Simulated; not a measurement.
# Na2Au2O4, r2SCAN: a self-consistent calculation at fixed positions

Program: an electronic-structure code (development build), plane waves with its own PAW datasets. The cell matches entry 8101055 of the Crystallography Open Database, at 0.977 times its volume per atom.

## Input

Lengths are in Å, energies in eV and positions fractional. Keys for the starting density, mixing and convergence are left out.

```yaml
crystal:
  lattice:
    - [1.93247603, 5.64176246, 0.0]
    - [1.93247603, -5.64176246, 0.0]
    - [0.0, 0.0, -5.64027427]
  atoms:
    - { symbol: Na, position: [0.312, 0.688, 0.75] }
    - { symbol: Na, position: [0.688, 0.312, 0.25] }
    - { symbol: Au, position: [0.984, 0.016, 0.75] }
    - { symbol: Au, position: [0.016, 0.984, 0.25] }
    - { symbol: O, position: [0.118, 0.882, 0.0] }
    - { symbol: O, position: [0.882, 0.118, 0.5] }
    - { symbol: O, position: [0.882, 0.118, 0.0] }
    - { symbol: O, position: [0.118, 0.882, 0.5] }
kpoints:
  mp_grid: { grid: [5, 5, 3], shift: [0.5, 0.5, 0.5] }
magnetization:
  spin_polarized: false
scf:
  occupations: { method: cold, width: 0.0839 }
  lower_state_search: "off"
hamiltonian:
  pseudopotentials: { kind: paw }
  xc: r2scan
basis:
  ecutwfc: 500
```

## Result

- Free energy: -31572.4638 eV per cell, -3946.5580 eV per atom (its zero depends on the PAW datasets)
- Energy extrapolated to zero smearing: -31572.4638 eV per cell
- Valence electrons: 80
- k-points at the start of the run: 18
- Spin: not polarised

Electrons near each atom are the smooth valence density's integral over a sphere (radii in Å: Na 1.40, Au 1.40, O 0.95). The spheres may overlap, only waves up to 11 Å⁻¹ are summed, and the values aren't ionic charges.

| Atom | Electrons |
|---|---|
| Na 1 | 8.32 |
| Na 2 | 8.32 |
| Au 3 | 18.78 |
| Au 4 | 18.78 |
| O 5 | 5.78 |
| O 6 | 5.78 |
| O 7 | 5.78 |
| O 8 | 5.78 |

Long-wave Fourier components of the smooth valence density, as the integral over the cell of the density times exp(-iG·r), in electrons:

| h k l | d, Å | Re | Im |
|---|---|---|---|
| 1 -1 0 | 5.642 | 22.3 | 0.00 |
| 1 -1 1 | 3.989 | -15.9 | 0.00 |
| 1 -1 -1 | 3.989 | 15.9 | 0.00 |
| 1 0 0 | 3.656 | 35.7 | 0.00 |
| 0 1 0 | 3.656 | 35.7 | 0.00 |
| 1 0 1 | 3.068 | 10.1 | 0.00 |
| 1 0 -1 | 3.068 | -10.1 | 0.00 |
| 0 1 1 | 3.068 | -10.1 | 0.00 |
| 0 1 -1 | 3.068 | 10.1 | 0.00 |
| 2 -2 0 | 2.821 | 3.31 | 0.00 |
| 0 0 2 | 2.820 | -17.6 | 0.00 |
| 2 -1 0 | 2.696 | 21.5 | 0.00 |
| 1 -2 0 | 2.696 | 21.5 | 0.00 |
| 2 -2 1 | 2.523 | 4.60 | 0.00 |

This state isn't known to be the ground state.
